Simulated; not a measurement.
# Co4Eu4, PBE: a self-consistent calculation at fixed positions

Program: an electronic-structure code (development build), plane waves with its own PAW datasets. The cell is a known structure type with other elements put in, at an estimated volume. It was generated, and needn't be a real material.

## Input

Lengths are in Å, energies in eV and positions fractional. Keys for the starting density, mixing and convergence are left out.

```yaml
crystal:
  lattice:
    - [7.34248991, 0.0, 0.0]
    - [0.0, 4.74819966, 0.0]
    - [0.0, 0.0, 5.90968217]
  atoms:
    - { symbol: Co, position: [0.0447, 0.25, 0.651] }
    - { symbol: Co, position: [0.4553, 0.75, 0.151] }
    - { symbol: Co, position: [0.5447, 0.25, 0.849] }
    - { symbol: Co, position: [0.9553, 0.75, 0.349] }
    - { symbol: Eu, position: [0.1795, 0.25, 0.1413] }
    - { symbol: Eu, position: [0.3205, 0.75, 0.6413] }
    - { symbol: Eu, position: [0.6795, 0.25, 0.3587] }
    - { symbol: Eu, position: [0.8205, 0.75, 0.8587] }
kpoints:
  mp_grid: { grid: [3, 4, 3], shift: [0.0, 0.0, 0.0] }
magnetization:
  spin_polarized: true
scf:
  occupations: { method: fermi_dirac }
hamiltonian:
  pseudopotentials: { kind: paw }
  xc: pbe
basis:
  ecutwfc: 420
```

## Result

- Free energy: -55568.0366 eV per cell, -6946.0046 eV per atom (its zero depends on the PAW datasets)
- Energy extrapolated to zero smearing: -55567.6905 eV per cell
- Valence electrons: 136
- k-points at the start of the run: 19 (the crystal's symmetry wasn't imposed)
- Spin: collinear
- Total spin moment of the cell: about 22.8 μB

Electrons near each atom are the smooth valence density's integral over a sphere (radii in Å: Co 1.39, Eu 1.40). The spheres may overlap, only waves up to 11 Å⁻¹ are summed, and the values aren't ionic charges. The spin moments are the program's own, from other spheres that don't overlap.

| Atom | Electrons | Spin moment, μB |
|---|---|---|
| Co 1 | 16.21 | -1.61 |
| Co 2 | 16.21 | -1.61 |
| Co 3 | 16.21 | -1.61 |
| Co 4 | 16.21 | -1.61 |
| Eu 5 | 14.80 | 6.76 |
| Eu 6 | 14.80 | 6.76 |
| Eu 7 | 14.80 | 6.76 |
| Eu 8 | 14.80 | 6.76 |

Long-wave Fourier components of the smooth valence density, as its integral over the cell times exp(-iG·r), in electrons:

| h k l | d, Å | Re | Im |
|---|---|---|---|
| 1 0 1 | 4.604 | -19.3 | 0.00 |
| 1 0 -1 | 4.604 | -19.3 | 0.00 |
| 0 1 1 | 3.701 | 9.72 | 0.00 |
| 0 1 -1 | 3.701 | -9.72 | 0.00 |
| 2 0 0 | 3.671 | 18.0 | 0.00 |
| 1 1 1 | 3.305 | -15.4 | 0.00 |
| 1 1 -1 | 3.305 | -15.4 | 0.00 |
| 1 -1 1 | 3.305 | 15.4 | 0.00 |
| 1 -1 -1 | 3.305 | 15.4 | 0.00 |
| 2 0 1 | 3.119 | -1.86 | 0.00 |
| 2 0 -1 | 3.119 | 1.86 | 0.00 |
| 0 0 2 | 2.955 | -23.9 | 0.00 |
| 2 1 0 | 2.904 | -55.5 | 0.00 |
| 2 -1 0 | 2.904 | 55.5 | 0.00 |

This state isn't known to be the ground state.
